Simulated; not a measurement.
# Sr4Si4N7, PBE: a self-consistent calculation at fixed positions

Program: an electronic-structure code (development build), plane waves with its own PAW datasets. The cell is a crystal's, with a point defect. It was generated, and needn't be a real material.

## Input

Lengths are in Å, energies in eV and positions fractional. Keys for the starting density, mixing and convergence are left out.

```yaml
crystal:
  lattice:
    - [6.062646, -0.061124, -0.153188]
    - [-0.0745, 7.464252, -0.072904]
    - [-2.352923, -0.028046, 5.193261]
  atoms:
    - { symbol: Sr, position: [0.327616, 0.552699, 0.13752] }
    - { symbol: Sr, position: [0.630145, 0.065878, 0.318422] }
    - { symbol: Sr, position: [0.66018, 0.4135, 0.835057] }
    - { symbol: Sr, position: [0.334279, 0.936059, 0.686911] }
    - { symbol: Si, position: [0.112921, 0.131264, 0.072371] }
    - { symbol: Si, position: [0.903265, 0.62443, 0.454899] }
    - { symbol: Si, position: [0.909938, 0.86513, 0.940947] }
    - { symbol: Si, position: [0.066807, 0.370275, 0.542535] }
    - { symbol: "N", position: [0.224023, 0.602227, 0.574141] }
    - { symbol: "N", position: [0.795912, 0.061817, 0.911787] }
    - { symbol: "N", position: [0.797891, 0.420753, 0.421788] }
    - { symbol: "N", position: [0.224121, 0.900488, 0.079058] }
    - { symbol: "N", position: [0.222118, 0.218038, 0.402237] }
    - { symbol: "N", position: [0.768609, 0.769535, 0.632846] }
    - { symbol: "N", position: [0.241353, 0.259086, 0.903047] }
kpoints:
  mp_grid: { grid: [4, 3, 4], shift: [0.5, 0.0, 0.5] }
magnetization:
  spin_polarized: false
scf:
  occupations: { method: methfessel_paxton, width: 0.0223 }
  lower_state_search: "off"
hamiltonian:
  pseudopotentials: { kind: paw }
  xc: pbe
basis:
  ecutwfc: 420
```

## Result

- Free energy: -19417.9583 eV per cell, -1294.5306 eV per atom (its zero depends on the PAW datasets)
- Energy extrapolated to zero smearing: -19417.9584 eV per cell
- Valence electrons: 91
- k-points at the start of the run: 24
- Spin: not polarised

Electrons near each atom are the smooth valence density's integral over a sphere (radii in Å: Sr 1.40, Si 1.40, N 1.02). The spheres may overlap, only waves up to 11 Å⁻¹ are summed, and the values aren't ionic charges.

| Atom | Electrons |
|---|---|
| Sr 1 | 8.12 |
| Sr 2 | 8.08 |
| Sr 3 | 8.03 |
| Sr 4 | 8.11 |
| Si 5 | 5.31 |
| Si 6 | 5.25 |
| Si 7 | 5.66 |
| Si 8 | 5.49 |
| N 9 | 4.96 |
| N 10 | 5.19 |
| N 11 | 5.41 |
| N 12 | 5.08 |
| N 13 | 4.96 |
| N 14 | 4.97 |
| N 15 | 4.95 |

Long-wave Fourier components of the smooth valence density, as its integral over the cell times exp(-iG·r), in electrons:

| h k l | d, Å | Re | Im |
|---|---|---|---|
| 0 1 0 | 7.462 | 1.66 | -4.71 |
| 1 0 0 | 5.458 | -1.98 | -6.02 |
| 0 0 1 | 5.131 | -0.77 | 3.94 |
| 1 0 -1 | 4.973 | 1.69 | -4.85 |
| 1 -1 0 | 4.462 | -2.68 | -1.14 |
| 1 1 0 | 4.350 | -0.07 | 0.21 |
| 0 1 -1 | 4.269 | 8.89 | -3.13 |
| 0 1 1 | 4.189 | 1.53 | -2.18 |
| 1 -1 -1 | 4.147 | 2.06 | -1.82 |
| 1 1 -1 | 4.130 | 8.61 | 2.92 |
| 0 2 0 | 3.731 | 10.4 | 1.73 |
| 1 0 1 | 3.121 | -4.13 | -3.11 |
| 1 -2 0 | 3.119 | -3.47 | 3.50 |
| 0 2 -1 | 3.047 | 12.6 | 5.60 |

This state isn't known to be the ground state.
